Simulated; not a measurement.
# Si4Hf2, a composed functional: a self-consistent calculation at fixed positions

Program: an electronic-structure code (development build), plane waves with its own PAW datasets. The cell is strained, with displaced atoms. It was generated, and needn't be a real material.

## Input

Lengths are in Å, energies in eV and positions fractional. Keys for the starting density, mixing and convergence are left out.

```yaml
crystal:
  lattice:
    - [3.704862, 0.050414, -0.04162]
    - [1.752413, -7.500123, -0.140275]
    - [0.041269, -0.059708, -3.565862]
  atoms:
    - { symbol: Si, position: [0.474073, 0.087309, 0.88528] }
    - { symbol: Si, position: [0.565477, 0.868391, 0.324183] }
    - { symbol: Hf, position: [0.202436, 0.77133, 0.771781] }
    - { symbol: Hf, position: [0.82632, 0.199316, 0.262468] }
    - { symbol: Si, position: [0.666035, 0.455178, 0.835489] }
    - { symbol: Si, position: [0.250425, 0.496976, 0.133366] }
kpoints:
  mp_grid: { grid: [5, 3, 5], shift: [0.0, 0.0, 0.5] }
magnetization:
  spin_polarized: false
scf:
  occupations: { method: fermi_dirac }
  lower_state_search: "off"
hamiltonian:
  pseudopotentials: { kind: paw }
  xc: { exchange: { b88: 0.6, slater: 0.4 }, correlation: lda }
basis:
  ecutwfc: 420
```

## Result

- Free energy: -33927.1870 eV per cell, -5654.5312 eV per atom (its zero depends on the PAW datasets)
- Energy extrapolated to zero smearing: -33927.1555 eV per cell
- Valence electrons: 68
- k-points at the start of the run: 38
- Spin: not polarised

Electrons near each atom are the smooth valence density's integral over a sphere (radii in Å: Si 1.40, Hf 1.40). The spheres may overlap, only waves up to 11 Å⁻¹ are summed, and the values aren't ionic charges.

| Atom | Electrons |
|---|---|
| Si 1 | 4.02 |
| Si 2 | 3.93 |
| Hf 3 | 24.42 |
| Hf 4 | 24.44 |
| Si 5 | 4.14 |
| Si 6 | 4.06 |

Long-wave Fourier components of the smooth valence density, as its integral over the cell times exp(-iG·r), in electrons:

| h k l | d, Å | Re | Im |
|---|---|---|---|
| 0 1 0 | 7.520 | 9.33 | 0.72 |
| 0 2 0 | 3.760 | -31.1 | -5.33 |
| 1 0 0 | 3.619 | 10.4 | -1.13 |
| 1 1 0 | 3.573 | 36.4 | 0.53 |
| 0 0 1 | 3.564 | 3.77 | -0.34 |
| 0 1 1 | 3.263 | -35.1 | -0.96 |
| 0 1 -1 | 3.180 | 32.0 | 5.98 |
| 1 -1 0 | 3.018 | -29.2 | 5.62 |
| 1 2 0 | 2.940 | 0.29 | -0.55 |
| 0 2 1 | 2.630 | -12.7 | -1.60 |
| 1 1 1 | 2.563 | -3.39 | 1.64 |
| 1 0 1 | 2.558 | 27.3 | -6.18 |
| 0 2 -1 | 2.545 | 12.5 | 2.77 |
| 1 0 -1 | 2.520 | -27.8 | -0.67 |

This state isn't known to be the ground state.
